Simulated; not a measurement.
# MnCl2, PBE +U with spin-orbit coupling: a self-consistent calculation at fixed positions

Program: an electronic-structure code (development build), plane waves with its own PAW datasets. The cell is strained, with displaced atoms. It was generated, and needn't be a real material.

## Input

Lengths are in Å, energies in eV and positions fractional. Keys for the starting density, mixing and convergence are left out.

```yaml
crystal:
  lattice:
    - [3.671565, 0.048933, -0.007785]
    - [-1.793405, 3.269215, 0.007663]
    - [-0.040551, -2.188906, 6.123469]
  atoms:
    - { symbol: Mn, position: [0.007277, 0.02112, 0.003327], spin: 4.5, spin_axis: [-0.00624, -0.3366, 0.94163] }
    - { symbol: Cl, position: [0.317218, 0.554692, 0.770063] }
    - { symbol: Cl, position: [0.7654, 0.492905, 0.257375] }
kpoints:
  mp_grid: { grid: [6, 6, 3], shift: [0.5, 0.5, 0.0] }
magnetization:
  noncollinear: true
  spin_orbit: true
scf:
  occupations: { method: fermi_dirac }
hamiltonian:
  pseudopotentials: { kind: paw_fr }
  xc: pbe
  hubbard:
    projectors: all-electron-ortho-atomic
    sites: [{ species: Mn, l: d, u_eff: 5.3 }]
basis:
  ecutwfc: 420
```

## Result

- Free energy: -6060.4372 eV per cell, -2020.1457 eV per atom (its zero depends on the PAW datasets)
- Energy extrapolated to zero smearing: -6060.4372 eV per cell
- Valence electrons: 29
- k-points at the start of the run: 108
- Spin: spinor wavefunctions
- Total spin moment of the cell: about (0.0, -1.7, 4.7) μB

Electrons near each atom are the smooth valence density's integral over a sphere (radii in Å: Mn 1.40, Cl 1.28). The spheres may overlap, only waves up to 11 Å⁻¹ are summed, and the values aren't ionic charges. The spin moments are the program's own, under a smooth weight round each atom that overlaps its neighbours', so an atom can show some of a neighbour's spin and they needn't add up to the total.

| Atom | Electrons | Spin moment (x, y, z), μB |
|---|---|---|
| Mn 1 | 13.71 | -0.03, -1.46, 4.08 |
| Cl 2 | 6.24 | 0.00, -0.03, 0.08 |
| Cl 3 | 6.22 | 0.00, -0.02, 0.07 |

Eigenvalues of the Hubbard occupation matrices (spin and orbital together):

- Mn 1 3d: 0.01 0.01 0.02 0.06 0.09 1.00 1.00 1.00 1.00 1.00

Long-wave Fourier components of the smooth valence density, as the integral over the cell of the density times exp(-iG·r), in electrons:

| h k l | d, Å | Re | Im |
|---|---|---|---|
| 0 0 1 | 6.126 | 13.7 | -0.35 |
| 0 1 -1 | 3.240 | 11.8 | -1.26 |
| 1 0 0 | 3.192 | 9.34 | -0.15 |
| 1 -1 0 | 3.127 | 10.2 | 0.94 |
| 0 1 0 | 3.102 | 3.21 | -0.30 |
| 0 0 2 | 3.063 | 3.31 | 0.81 |
| 1 0 -1 | 3.060 | 3.27 | 1.00 |
| 1 -1 1 | 2.993 | 3.34 | 2.07 |
| 0 1 -2 | 2.673 | 15.4 | -0.75 |
| 1 0 1 | 2.646 | 14.7 | -2.52 |
| 1 -1 -1 | 2.616 | 15.0 | 0.88 |
| 0 1 1 | 2.455 | 7.67 | -1.08 |
| 1 0 -2 | 2.435 | 9.26 | -0.05 |
| 1 -1 2 | 2.395 | 8.54 | 0.51 |

This state isn't known to be the ground state.
